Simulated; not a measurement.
# P4Mg2Si2, a composed functional: a self-consistent calculation at fixed positions

Program: an electronic-structure code (development build), plane waves with its own PAW datasets. The cell is strained, with displaced atoms. It was generated, and needn't be a real material.

## Input

Lengths are in Å, energies in eV and positions fractional. Keys for the starting density, mixing and convergence are left out.

```yaml
crystal:
  lattice:
    - [0.060949, 5.858076, -0.090151]
    - [5.504831, 0.060949, 0.124059]
    - [2.673436, 3.039051, -5.089017]
  atoms:
    - { symbol: P, position: [0.389268, 0.438572, 0.727783] }
    - { symbol: P, position: [0.572276, 0.138801, 0.262311] }
    - { symbol: P, position: [0.87932, 0.849128, 0.736571] }
    - { symbol: P, position: [0.113921, 0.610705, 0.259019] }
    - { symbol: Mg, position: [0.472438, 0.482839, 0.997387] }
    - { symbol: Mg, position: [0.226742, 0.731629, 0.516494] }
    - { symbol: Si, position: [0.971216, 0.025412, 0.043199] }
    - { symbol: Si, position: [0.774325, 0.235961, 0.482275] }
kpoints:
  mp_grid: { grid: [4, 4, 4], shift: [0.0, 0.5, 0.5] }
magnetization:
  spin_polarized: false
scf:
  occupations: { method: fermi_dirac }
  lower_state_search: "off"
hamiltonian:
  pseudopotentials: { kind: paw }
  xc: { exchange: pbe, correlation: pbe }
basis:
  ecutwfc: 420
```

## Result

- Free energy: -8140.3070 eV per cell, -1017.5384 eV per atom (its zero depends on the PAW datasets)
- Energy extrapolated to zero smearing: -8140.3022 eV per cell
- Valence electrons: 48
- k-points at the start of the run: 32
- Spin: not polarised

Electrons near each atom are the smooth valence density's integral over a sphere (radii in Å: P 1.39, Mg 1.40, Si 1.40). The spheres may overlap, only waves up to 11 Å⁻¹ are summed, and the values aren't ionic charges.

| Atom | Electrons |
|---|---|
| P 1 | 4.62 |
| P 2 | 4.65 |
| P 3 | 4.57 |
| P 4 | 4.65 |
| Mg 5 | 9.72 |
| Mg 6 | 9.77 |
| Si 7 | 3.02 |
| Si 8 | 3.21 |

Long-wave Fourier components of the smooth valence density, as its integral over the cell times exp(-iG·r), in electrons:

| h k l | d, Å | Re | Im |
|---|---|---|---|
| 1 0 1 | 5.149 | -7.12 | 4.76 |
| 0 0 1 | 5.100 | -1.31 | 0.17 |
| 1 0 0 | 5.010 | -5.08 | -7.69 |
| 0 1 0 | 4.934 | -8.54 | 5.90 |
| 0 1 1 | 4.754 | -8.29 | -8.84 |
| 1 1 1 | 4.054 | -0.13 | 1.71 |
| 1 -1 0 | 3.964 | 0.01 | 0.57 |
| 1 -1 1 | 3.215 | 15.8 | 8.21 |
| 1 1 0 | 3.191 | 16.4 | 11.9 |
| 1 1 2 | 3.157 | 16.8 | -5.71 |
| 1 -1 -1 | 3.052 | 16.9 | -5.70 |
| 1 0 2 | 2.982 | -6.35 | -7.71 |
| 0 1 -1 | 2.951 | -3.52 | -6.26 |
| 2 0 1 | 2.927 | 8.62 | 2.70 |

This state isn't known to be the ground state.
